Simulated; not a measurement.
# TmS, r2SCAN: a self-consistent calculation at fixed positions

Program: an electronic-structure code (development build), plane waves with its own PAW datasets. The cell is a known structure type with other elements put in, at an estimated volume. It was generated, and needn't be a real material.

## Input

Lengths are in Å, energies in eV and positions fractional. Keys for the starting density, mixing and convergence are left out.

```yaml
crystal:
  lattice:
    - [0.0, 2.720849, 2.720849]
    - [2.720849, 0.0, 2.720849]
    - [2.720849, 2.720849, 0.0]
  atoms:
    - { symbol: Tm, position: [0.5, 0.5, 0.5] }
    - { symbol: S, position: [0.0, 0.0, 0.0] }
kpoints:
  mp_grid: { grid: [6, 6, 6], shift: [0.0, 0.0, 0.0] }
magnetization:
  spin_polarized: false
scf:
  occupations: { method: gaussian, width: 0.1034 }
  lower_state_search: standard
hamiltonian:
  pseudopotentials: { kind: paw }
  xc: r2scan
basis:
  ecutwfc: 500
```

## Result

- Free energy: -13832.5655 eV per cell, -6916.2827 eV per atom (its zero depends on the PAW datasets)
- Energy extrapolated to zero smearing: -13832.5256 eV per cell
- Valence electrons: 29
- k-points at the start of the run: 112 (the crystal's symmetry wasn't imposed)
- Spin: not polarised

Electrons near each atom are the smooth valence density's integral over a sphere (radii in Å: Tm 1.40, S 1.32). The spheres may overlap, only waves up to 11 Å⁻¹ are summed, and the values aren't ionic charges.

| Atom | Electrons |
|---|---|
| Tm 1 | 20.99 |
| S 2 | 5.59 |

Long-wave Fourier components of the smooth valence density, as its integral over the cell times exp(-iG·r), in electrons:

| h k l | d, Å | Re | Im |
|---|---|---|---|
| 1 1 1 | 3.142 | -13.3 | 0.00 |
| 0 0 1 | 3.142 | -13.3 | 0.00 |
| 0 1 0 | 3.142 | -13.3 | 0.00 |
| 1 0 0 | 3.142 | -13.3 | 0.00 |
| 0 1 1 | 2.721 | 17.2 | 0.00 |
| 1 0 1 | 2.721 | 17.2 | 0.00 |
| 1 1 0 | 2.721 | 17.2 | 0.00 |
| 1 1 2 | 1.924 | 11.9 | 0.00 |
| 1 2 1 | 1.924 | 11.8 | 0.00 |
| 1 -1 0 | 1.924 | 11.8 | 0.00 |
| 2 1 1 | 1.924 | 11.9 | 0.00 |
| 0 1 -1 | 1.924 | 11.8 | 0.00 |
| 1 0 -1 | 1.924 | 11.9 | 0.00 |
| 0 1 2 | 1.641 | -9.20 | 0.00 |

This state isn't known to be the ground state.
